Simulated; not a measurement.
# Fe2Cr4O8, PBE: a self-consistent calculation at fixed positions

Program: an electronic-structure code (development build), plane waves with its own PAW datasets. The cell is a slab in vacuum. It was generated, and needn't be a real material.

## Input

Lengths are in Å, energies in eV and positions fractional. Keys for the starting density, mixing and convergence are left out.

```yaml
crystal:
  lattice:
    - [5.831009, 0.0, 0.0]
    - [-0.025538, 5.851523, 0.0]
    - [0.0, 0.0, 13.857755]
  atoms:
    - { symbol: Fe, position: [0.671639, 0.934522, 0.274254], spin: 4.0 }
    - { symbol: Fe, position: [0.649914, 0.44639, 0.12402], spin: 4.0 }
    - { symbol: Cr, position: [0.179176, 0.171575, 0.177602], spin: -3.0 }
    - { symbol: Cr, position: [0.162154, 0.709889, 0.207145], spin: 3.0 }
    - { symbol: Cr, position: [0.960666, 0.935766, 0.037025], spin: 3.0 }
    - { symbol: Cr, position: [0.473899, 0.936856, 0.043465], spin: 3.0 }
    - { symbol: O, position: [0.195835, 0.693976, 0.051395] }
    - { symbol: O, position: [0.678026, 0.678945, 0.041764] }
    - { symbol: O, position: [0.418674, 0.858542, 0.185842] }
    - { symbol: O, position: [0.397962, 0.433067, 0.197724] }
    - { symbol: O, position: [0.166701, 0.151882, 0.055197] }
    - { symbol: O, position: [0.697775, 0.177788, 0.027302] }
    - { symbol: O, position: [0.007924, 0.93611, 0.1781] }
    - { symbol: O, position: [0.937174, 0.429215, 0.211661] }
kpoints:
  mp_grid: { grid: [3, 3, 1], shift: [0.0, 0.5, 0.0] }
magnetization:
  spin_polarized: true
scf:
  occupations: { method: cold, width: 0.0168 }
hamiltonian:
  pseudopotentials: { kind: paw }
  xc: pbe
basis:
  ecutwfc: 420
```

## Result

- Free energy: -27004.0877 eV per cell, -1928.8634 eV per atom (its zero depends on the PAW datasets)
- Energy extrapolated to zero smearing: -27004.0875 eV per cell
- Valence electrons: 136
- k-points at the start of the run: 5
- Spin: collinear
- Total spin moment of the cell: about -3.3 μB

Electrons near each atom are the smooth valence density's integral over a sphere (radii in Å: Fe 1.40, Cr 1.40, O 0.95). The spheres may overlap, only waves up to 11 Å⁻¹ are summed, and the values aren't ionic charges. The spin moments are the program's own, from other spheres that don't overlap.

| Atom | Electrons | Spin moment, μB |
|---|---|---|
| Fe 1 | 15.00 | 2.82 |
| Fe 2 | 16.16 | 3.23 |
| Cr 3 | 14.83 | -1.91 |
| Cr 4 | 14.76 | -1.89 |
| Cr 5 | 14.05 | -2.14 |
| Cr 6 | 13.64 | -2.30 |
| O 7 | 5.56 | 0.07 |
| O 8 | 5.69 | 0.14 |
| O 9 | 5.76 | 0.07 |
| O 10 | 5.70 | 0.14 |
| O 11 | 5.83 | 0.02 |
| O 12 | 5.61 | 0.08 |
| O 13 | 5.99 | 0.04 |
| O 14 | 5.56 | 0.14 |

Long-wave Fourier components of the smooth valence density, as its integral over the cell times exp(-iG·r), in electrons:

| h k l | d, Å | Re | Im |
|---|---|---|---|
| 0 0 1 | 13.858 | 75.9 | -87.3 |
| 0 0 2 | 6.929 | -8.09 | -65.8 |
| 0 1 0 | 5.851 | 24.2 | 14.0 |
| 1 0 0 | 5.831 | -1.89 | -0.31 |
| 0 1 1 | 5.391 | 21.8 | -4.22 |
| 0 1 -1 | 5.391 | 5.19 | 14.7 |
| 1 0 1 | 5.375 | -4.53 | -1.20 |
| 1 0 -1 | 5.375 | 3.65 | -1.79 |
| 0 0 3 | 4.619 | -10.2 | -8.45 |
| 0 1 2 | 4.471 | 8.63 | 0.81 |
| 0 1 -2 | 4.471 | 9.90 | -2.45 |
| 1 0 2 | 4.461 | -13.4 | 6.60 |
| 1 0 -2 | 4.461 | 7.39 | 9.83 |
| 1 -1 0 | 4.139 | 2.90 | -1.01 |

This state isn't known to be the ground state.
